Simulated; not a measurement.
# Ir2Mn2Si2, a composed functional: a self-consistent calculation at fixed positions

Program: an electronic-structure code (development build), plane waves with its own PAW datasets. The cell is a known structure type with other elements put in, then strained and with its atoms displaced. It was generated, and needn't be a real material.

## Input

Lengths are in Å, energies in eV and positions fractional. Keys for the starting density, mixing and convergence are left out.

```yaml
crystal:
  lattice:
    - [3.775211, -0.116167, 0.056242]
    - [-0.116167, 3.600193, -0.079933]
    - [0.100104, -0.142272, 6.323468]
  atoms:
    - { symbol: Ir, position: [0.019795, 0.490557, 0.659111], spin: 1.0 }
    - { symbol: Ir, position: [0.486044, 0.001608, 0.337998], spin: 1.0 }
    - { symbol: Mn, position: [0.994423, 0.998774, 0.993416], spin: 4.5 }
    - { symbol: Mn, position: [0.522409, 0.519589, 0.995083], spin: 4.5 }
    - { symbol: Si, position: [0.99935, 0.50352, 0.216448] }
    - { symbol: Si, position: [0.519662, 0.983998, 0.78254] }
kpoints:
  mp_grid: { grid: [5, 5, 3], shift: [0, 0, 0] }
magnetization:
  spin_polarized: true
scf:
  occupations: { method: gaussian, width: 0.1055 }
hamiltonian:
  pseudopotentials: { kind: paw }
  xc:
    exchange: pbe
    correlation: pbe
    exx: { coeff: 0.412, omega: 0.166 }
basis:
  ecutwfc: 420
```

## Result

- Free energy: -32943.7467 eV per cell, -5490.6245 eV per atom (its zero depends on the PAW datasets)
- Energy extrapolated to zero smearing: -32943.7442 eV per cell
- Valence electrons: 72
- k-points at the start of the run: 38
- Spin: collinear
- Total spin moment of the cell: about 7.6 μB

Electrons near each atom are the smooth valence density's integral over a sphere (radii in Å: Ir 1.40, Mn 1.40, Si 1.40). The spheres may overlap, only waves up to 11 Å⁻¹ are summed, and the values aren't ionic charges. The spin moments are the program's own, from other spheres that don't overlap.

| Atom | Electrons | Spin moment, μB |
|---|---|---|
| Ir 1 | 15.84 | 0.38 |
| Ir 2 | 15.82 | 0.34 |
| Mn 3 | 15.10 | 3.55 |
| Mn 4 | 15.11 | 3.51 |
| Si 5 | 3.85 | -0.15 |
| Si 6 | 3.96 | -0.14 |

Long-wave Fourier components of the smooth valence density, as its integral over the cell times exp(-iG·r), in electrons:

| h k l | d, Å | Re | Im |
|---|---|---|---|
| 0 0 1 | 6.317 | 12.5 | 0.84 |
| 1 0 0 | 3.768 | 0.07 | -0.25 |
| 0 1 0 | 3.592 | 0.11 | 0.91 |
| 1 0 1 | 3.278 | 0.05 | 19.0 |
| 1 0 -1 | 3.196 | -0.13 | -12.4 |
| 0 1 -1 | 3.183 | -0.06 | 17.2 |
| 0 0 2 | 3.158 | 9.98 | 1.39 |
| 0 1 1 | 3.066 | 0.50 | -13.2 |
| 1 -1 0 | 2.685 | 0.52 | 1.01 |
| 1 1 0 | 2.523 | 0.82 | -2.11 |
| 1 -1 1 | 2.519 | 24.6 | 0.60 |
| 1 0 2 | 2.455 | -0.06 | -12.0 |
| 1 -1 -1 | 2.425 | 27.6 | -1.04 |
| 0 1 -2 | 2.425 | 0.27 | -13.1 |

This state isn't known to be the ground state.
